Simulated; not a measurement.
# BLaIr3, PBE: a self-consistent calculation at fixed positions

Program: an electronic-structure code (development build), plane waves with its own PAW datasets. The cell is a known structure type with other elements put in, then strained and with its atoms displaced. It was generated, and needn't be a real material.

## Input

Lengths are in Å, energies in eV and positions fractional. Keys for the starting density, mixing and convergence are left out.

```yaml
crystal:
  lattice:
    - [4.419658, -0.032543, -0.027375]
    - [-0.032543, 4.467815, 0.000577]
    - [-0.027375, 0.000577, 4.286527]
  atoms:
    - { symbol: B, position: [0.501369, 0.500087, 0.514014] }
    - { symbol: La, position: [0.012269, 0.003996, 0.997358] }
    - { symbol: Ir, position: [0.008846, 0.506108, 0.498628] }
    - { symbol: Ir, position: [0.494116, 0.980007, 0.507873] }
    - { symbol: Ir, position: [0.521323, 0.480437, 0.017594] }
kpoints:
  mp_grid: { grid: [4, 4, 4], shift: [0.0, 0.0, 0.5] }
magnetization:
  spin_polarized: false
scf:
  occupations: { method: fermi_dirac }
  lower_state_search: "off"
hamiltonian:
  pseudopotentials: { kind: paw }
  xc: pbe
basis:
  ecutwfc: 420
```

## Result

- Free energy: -42214.0360 eV per cell, -8442.8072 eV per atom (its zero depends on the PAW datasets)
- Energy extrapolated to zero smearing: -42213.9841 eV per cell
- Valence electrons: 65
- k-points at the start of the run: 32
- Spin: not polarised

Electrons near each atom are the smooth valence density's integral over a sphere (radii in Å: B 1.15, La 1.40, Ir 1.40). The spheres may overlap, only waves up to 11 Å⁻¹ are summed, and the values aren't ionic charges.

| Atom | Electrons |
|---|---|
| B 1 | 3.25 |
| La 2 | 8.34 |
| Ir 3 | 15.93 |
| Ir 4 | 15.92 |
| Ir 5 | 15.98 |

Long-wave Fourier components of the smooth valence density, as its integral over the cell times exp(-iG·r), in electrons:

| h k l | d, Å | Re | Im |
|---|---|---|---|
| 0 1 0 | 4.468 | -8.50 | 0.38 |
| 1 0 0 | 4.419 | -8.39 | 0.03 |
| 0 0 1 | 4.286 | -8.46 | -0.62 |
| 1 -1 0 | 3.165 | -4.97 | -1.78 |
| 1 1 0 | 3.119 | -4.51 | -1.28 |
| 1 0 -1 | 3.096 | -4.69 | 1.51 |
| 0 1 1 | 3.093 | -4.64 | -1.39 |
| 0 1 -1 | 3.093 | -4.24 | -4.72 |
| 1 0 1 | 3.058 | -4.36 | 2.44 |
| 1 -1 -1 | 2.557 | 26.6 | -2.05 |
| 1 -1 1 | 2.535 | 25.8 | -4.19 |
| 1 1 -1 | 2.533 | 26.1 | 1.31 |
| 1 1 1 | 2.511 | 25.9 | -0.89 |
| 0 2 0 | 2.234 | 22.8 | 2.76 |

This state isn't known to be the ground state.
